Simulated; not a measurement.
# K2NaF6Mo, a composed functional: a self-consistent calculation at fixed positions

Program: an electronic-structure code (development build), plane waves with its own PAW datasets. The cell is strained, with displaced atoms. It was generated, and needn't be a real material.

## Input

Lengths are in Å, energies in eV and positions fractional. Keys for the starting density, mixing and convergence are left out.

```yaml
crystal:
  lattice:
    - [-0.033399, 4.274609, 4.430262]
    - [4.31606, -0.000886, 4.397748]
    - [4.326013, 4.252049, -0.010839]
  atoms:
    - { symbol: K, position: [0.245569, 0.259095, 0.252305] }
    - { symbol: K, position: [0.757131, 0.756447, 0.722312] }
    - { symbol: Na, position: [0.500409, 0.507595, 0.503127] }
    - { symbol: F, position: [0.742527, 0.245656, 0.239003] }
    - { symbol: F, position: [0.229918, 0.765185, 0.248481] }
    - { symbol: F, position: [0.232486, 0.770037, 0.770942] }
    - { symbol: F, position: [0.761845, 0.229924, 0.760131] }
    - { symbol: F, position: [0.235168, 0.229646, 0.764668] }
    - { symbol: F, position: [0.755996, 0.743537, 0.253618] }
    - { symbol: Mo, position: [0.007272, 0.007059, 0.99827] }
kpoints:
  mp_grid: { grid: [4, 4, 4], shift: [0.0, 0.0, 0.0] }
magnetization:
  spin_polarized: false
scf:
  occupations: { method: fermi_dirac }
  lower_state_search: "off"
hamiltonian:
  pseudopotentials: { kind: paw }
  xc: { exchange: { b88: 0.25, rpw86: 0.75 }, correlation: pbe }
basis:
  ecutwfc: 420
```

## Result

- Free energy: -14480.7322 eV per cell, -1448.0732 eV per atom (its zero depends on the PAW datasets)
- Energy extrapolated to zero smearing: -14480.5291 eV per cell
- Valence electrons: 83
- k-points at the start of the run: 36
- Spin: not polarised

Electrons near each atom are the smooth valence density's integral over a sphere (radii in Å: K 1.40, Na 1.40, F 0.96, Mo 1.40). The spheres may overlap, only waves up to 11 Å⁻¹ are summed, and the values aren't ionic charges.

| Atom | Electrons |
|---|---|
| K 1 | 7.79 |
| K 2 | 7.79 |
| Na 3 | 8.49 |
| F 4 | 6.70 |
| F 5 | 6.72 |
| F 6 | 6.72 |
| F 7 | 6.71 |
| F 8 | 6.72 |
| F 9 | 6.68 |
| Mo 10 | 12.79 |

Long-wave Fourier components of the smooth valence density, as the integral over the cell of the density times exp(-iG·r), in electrons:

| h k l | d, Å | Re | Im |
|---|---|---|---|
| 1 0 0 | 5.044 | 6.09 | -0.29 |
| 0 0 1 | 5.009 | 3.93 | 0.02 |
| 0 1 0 | 4.995 | 5.88 | -0.05 |
| 1 1 1 | 4.993 | 7.09 | -0.18 |
| 1 1 0 | 4.419 | 17.4 | -1.07 |
| 0 1 1 | 4.338 | 17.5 | -0.04 |
| 1 0 1 | 4.264 | 17.3 | -1.20 |
| 1 0 -1 | 3.111 | 13.9 | -2.84 |
| 1 2 1 | 3.080 | 14.0 | -2.70 |
| 2 1 1 | 3.076 | 13.8 | -1.84 |
| 0 1 -1 | 3.061 | 13.8 | -4.20 |
| 1 -1 0 | 3.049 | 14.0 | -1.46 |
| 1 1 2 | 3.033 | 13.7 | 0.36 |
| 2 1 0 | 2.664 | -1.20 | -0.76 |

This state isn't known to be the ground state.
